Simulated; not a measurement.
# TiCo2, r2SCAN: a self-consistent calculation at fixed positions

Program: an electronic-structure code (development build), plane waves with its own PAW datasets. The cell is a crystal's, with a point defect. It was generated, and needn't be a real material.

## Input

Lengths are in Å, energies in eV and positions fractional. Keys for the starting density, mixing and convergence are left out.

```yaml
crystal:
  lattice:
    - [2.495473, -0.01517, -0.049273]
    - [-0.01517, 2.536193, 0.096928]
    - [-0.151924, 0.298862, 7.746795]
  atoms:
    - { symbol: Ti, position: [0.970574, 0.424926, 0.593042] }
    - { symbol: Co, position: [0.044418, 0.531583, 0.132561] }
    - { symbol: Co, position: [0.475026, 0.911506, 0.884255] }
kpoints:
  mp_grid: { grid: [7, 7, 3], shift: [0.0, 0.5, 0.0] }
magnetization:
  spin_polarized: false
scf:
  occupations: { method: fermi_dirac, width: 0.0382 }
  lower_state_search: "off"
hamiltonian:
  pseudopotentials: { kind: paw }
  xc: r2scan
basis:
  ecutwfc: 500
```

## Result

- Free energy: -12763.9916 eV per cell, -4254.6639 eV per atom (its zero depends on the PAW datasets)
- Energy extrapolated to zero smearing: -12763.9693 eV per cell
- Valence electrons: 46
- k-points at the start of the run: 74
- Spin: not polarised

Electrons near each atom are the smooth valence density's integral over a sphere (radii in Å: Ti 1.40, Co 1.39). The spheres may overlap, only waves up to 11 Å⁻¹ are summed, and the values aren't ionic charges.

| Atom | Electrons |
|---|---|
| Ti 1 | 11.00 |
| Co 2 | 16.45 |
| Co 3 | 16.69 |

Long-wave Fourier components of the smooth valence density, as its integral over the cell times exp(-iG·r), in electrons:

| h k l | d, Å | Re | Im |
|---|---|---|---|
| 0 0 1 | 7.725 | 13.8 | 4.86 |
| 0 0 2 | 3.863 | 3.62 | -8.03 |
| 0 0 3 | 2.575 | -14.5 | 8.82 |
| 0 1 0 | 2.530 | -6.93 | 5.48 |
| 1 0 0 | 2.494 | 5.64 | -3.77 |
| 0 1 1 | 2.461 | 3.37 | 19.6 |
| 1 0 -1 | 2.401 | -4.05 | 7.56 |
| 0 1 -1 | 2.352 | 4.67 | -3.17 |
| 1 0 1 | 2.347 | -7.27 | -15.7 |
| 0 1 2 | 2.195 | -5.56 | 22.7 |
| 1 0 -2 | 2.133 | 0.27 | 24.7 |
| 1 0 2 | 2.059 | -0.38 | -23.1 |
| 0 1 -2 | 2.046 | 5.35 | -22.3 |
| 0 0 4 | 1.931 | -21.5 | 0.30 |

This state isn't known to be the ground state.
